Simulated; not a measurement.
# Pd3Sb3Se3, PBEsol with spin-orbit coupling: a self-consistent calculation at fixed positions

Program: an electronic-structure code (development build), plane waves with its own PAW datasets. The cell is a known structure type with other elements put in, then strained and with its atoms displaced. It was generated, and needn't be a real material.

## Input

Lengths are in Å, energies in eV and positions fractional. Keys for the starting density, mixing and convergence are left out.

```yaml
crystal:
  lattice:
    - [3.646672, 6.852997, 0.116943]
    - [-3.80876, 6.946579, 0.069694]
    - [0.023606, 0.053836, 3.837006]
  atoms:
    - { symbol: Pd, position: [0.001795, 0.983156, 0.554595] }
    - { symbol: Sb, position: [0.254896, 0.748854, 0.934709] }
    - { symbol: Sb, position: [0.754844, 0.023557, 0.994885] }
    - { symbol: Sb, position: [0.008828, 0.26342, 0.061171] }
    - { symbol: Se, position: [0.611625, 0.368644, 0.529207] }
    - { symbol: Se, position: [0.387315, 0.024678, 0.550054] }
    - { symbol: Se, position: [0.996201, 0.58795, 0.507511] }
    - { symbol: Pd, position: [0.324019, 0.332587, 0.049601] }
    - { symbol: Pd, position: [0.672063, 0.64755, 0.983114] }
kpoints:
  mp_grid: { grid: [3, 3, 5], shift: [0.0, 0.0, 0.0] }
magnetization:
  noncollinear: true
  spin_orbit: true
scf:
  occupations: { method: gaussian, width: 0.1615 }
hamiltonian:
  pseudopotentials: { kind: paw_fr }
  xc: pbesol
basis:
  ecutwfc: 420
```

## Result

- Free energy: -56229.5776 eV per cell, -6247.7308 eV per atom (its zero depends on the PAW datasets)
- Energy extrapolated to zero smearing: -56229.5393 eV per cell
- Valence electrons: 147
- k-points at the start of the run: 23
- Spin: spinor wavefunctions, with every site's spin moment under 0.01 μB

Electrons near each atom are the smooth valence density's integral over a sphere (radii in Å: Pd 1.40, Sb 1.40, Se 1.40). The spheres may overlap, only waves up to 11 Å⁻¹ are summed, and the values aren't ionic charges.

| Atom | Electrons |
|---|---|
| Pd 1 | 17.63 |
| Sb 2 | 13.12 |
| Sb 3 | 13.09 |
| Sb 4 | 12.96 |
| Se 5 | 14.78 |
| Se 6 | 14.75 |
| Se 7 | 14.76 |
| Pd 8 | 17.08 |
| Pd 9 | 17.03 |

Long-wave Fourier components of the smooth valence density, as its integral over the cell times exp(-iG·r), in electrons:

| h k l | d, Å | Re | Im |
|---|---|---|---|
| 1 1 0 | 6.896 | 3.38 | 1.46 |
| 0 1 0 | 6.626 | 2.16 | -6.54 |
| 1 0 0 | 6.491 | 6.67 | -0.82 |
| 1 2 0 | 3.957 | 21.2 | 3.58 |
| 2 1 0 | 3.871 | 10.5 | 9.53 |
| 0 0 1 | 3.836 | 7.16 | 9.13 |
| 1 -1 0 | 3.727 | 10.6 | -10.3 |
| 2 2 0 | 3.448 | 13.0 | 9.24 |
| 1 1 1 | 3.392 | -4.84 | 5.29 |
| 1 0 1 | 3.338 | -9.03 | -1.74 |
| 0 1 1 | 3.322 | -20.2 | 8.39 |
| 0 1 -1 | 3.317 | 0.46 | -6.69 |
| 1 1 -1 | 3.313 | -7.95 | -12.2 |
| 0 2 0 | 3.313 | 7.82 | -2.21 |

This state isn't known to be the ground state.
